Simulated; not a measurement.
# O8B4NiH, PBE: a self-consistent calculation at fixed positions

Program: an electronic-structure code (development build), plane waves with its own PAW datasets. The cell is a crystal's, with a point defect. It was generated, and needn't be a real material.

## Input

Lengths are in Å, energies in eV and positions fractional. Keys for the starting density, mixing and convergence are left out.

```yaml
crystal:
  lattice:
    - [4.556699, 2.726038, 0.004509]
    - [4.54654, -2.709031, 0.000147]
    - [1.366947, -0.000763, -4.133175]
  atoms:
    - { symbol: O, position: [0.444563, 0.817635, 0.042951] }
    - { symbol: O, position: [0.229335, 0.534294, 0.485192] }
    - { symbol: O, position: [0.473806, 0.218249, 0.975111] }
    - { symbol: O, position: [0.793257, 0.487833, 0.535777] }
    - { symbol: B, position: [0.930704, 0.725396, 0.352764] }
    - { symbol: B, position: [0.291132, 0.060634, 0.115594] }
    - { symbol: B, position: [0.068178, 0.282609, 0.678533] }
    - { symbol: B, position: [0.697566, 0.908216, 0.892216] }
    - { symbol: Ni, position: [0.296375, 0.685677, 0.778757] }
    - { symbol: H, position: [0.622308, 0.365167, 0.225058] }
    - { symbol: O, position: [0.972145, 0.77345, 0.006049] }
    - { symbol: O, position: [0.274151, 0.027632, 0.45403] }
    - { symbol: O, position: [0.053197, 0.240104, 0.974676] }
    - { symbol: O, position: [0.771072, 0.95661, 0.564858] }
kpoints:
  mp_grid: { grid: [4, 4, 4], shift: [0.0, 0.0, 0.5] }
magnetization:
  spin_polarized: true
scf:
  occupations: { method: fermi_dirac }
hamiltonian:
  pseudopotentials: { kind: paw }
  xc: pbe
total_charge: -1
basis:
  ecutwfc: 420
```

## Result

- Free energy: -11007.1652 eV per cell, -786.2261 eV per atom (its zero depends on the PAW datasets)
- Energy extrapolated to zero smearing: -11007.1542 eV per cell
- Valence electrons: 80
- k-points at the start of the run: 32
- Spin: collinear
- Total spin moment of the cell: about 1.9 μB

Electrons near each atom are the smooth valence density's integral over a sphere (radii in Å: O 0.95, B 1.15, Ni 1.38, H 0.66). The spheres may overlap, only waves up to 11 Å⁻¹ are summed, and the values aren't ionic charges. The spin moments are the program's own, from other spheres that don't overlap.

| Atom | Electrons | Spin moment, μB |
|---|---|---|
| O 1 | 6.20 | 0.03 |
| O 2 | 5.80 | 0.08 |
| O 3 | 5.92 | 0.05 |
| O 4 | 5.81 | 0.04 |
| B 5 | 4.40 | 0.00 |
| B 6 | 6.93 | 0.00 |
| B 7 | 5.01 | 0.00 |
| B 8 | 5.16 | 0.00 |
| Ni 9 | 18.91 | 1.36 |
| H 10 | 0.34 | -0.01 |
| O 11 | 6.19 | 0.04 |
| O 12 | 5.96 | 0.08 |
| O 13 | 6.26 | 0.00 |
| O 14 | 6.03 | 0.00 |

Long-wave Fourier components of the smooth valence density, as its integral over the cell times exp(-iG·r), in electrons:

| h k l | d, Å | Re | Im |
|---|---|---|---|
| 1 0 0 | 4.610 | -0.68 | -18.2 |
| 0 1 0 | 4.593 | 0.38 | 14.9 |
| 1 1 0 | 4.322 | 4.49 | 1.62 |
| 0 0 1 | 4.134 | 4.00 | 15.7 |
| 1 1 1 | 3.605 | -2.65 | 12.6 |
| 1 0 1 | 3.368 | 3.91 | -6.98 |
| 0 1 1 | 3.366 | -4.08 | -5.09 |
| 1 0 -1 | 2.852 | -11.5 | -3.07 |
| 0 1 -1 | 2.844 | 13.7 | 6.11 |
| 1 -1 0 | 2.717 | -10.4 | 6.14 |
| 1 1 -1 | 2.607 | 4.40 | -11.6 |
| 2 1 0 | 2.550 | -7.06 | -10.9 |
| 1 2 0 | 2.542 | -14.4 | 12.0 |
| 2 1 1 | 2.502 | 14.1 | -3.13 |

This state isn't known to be the ground state.
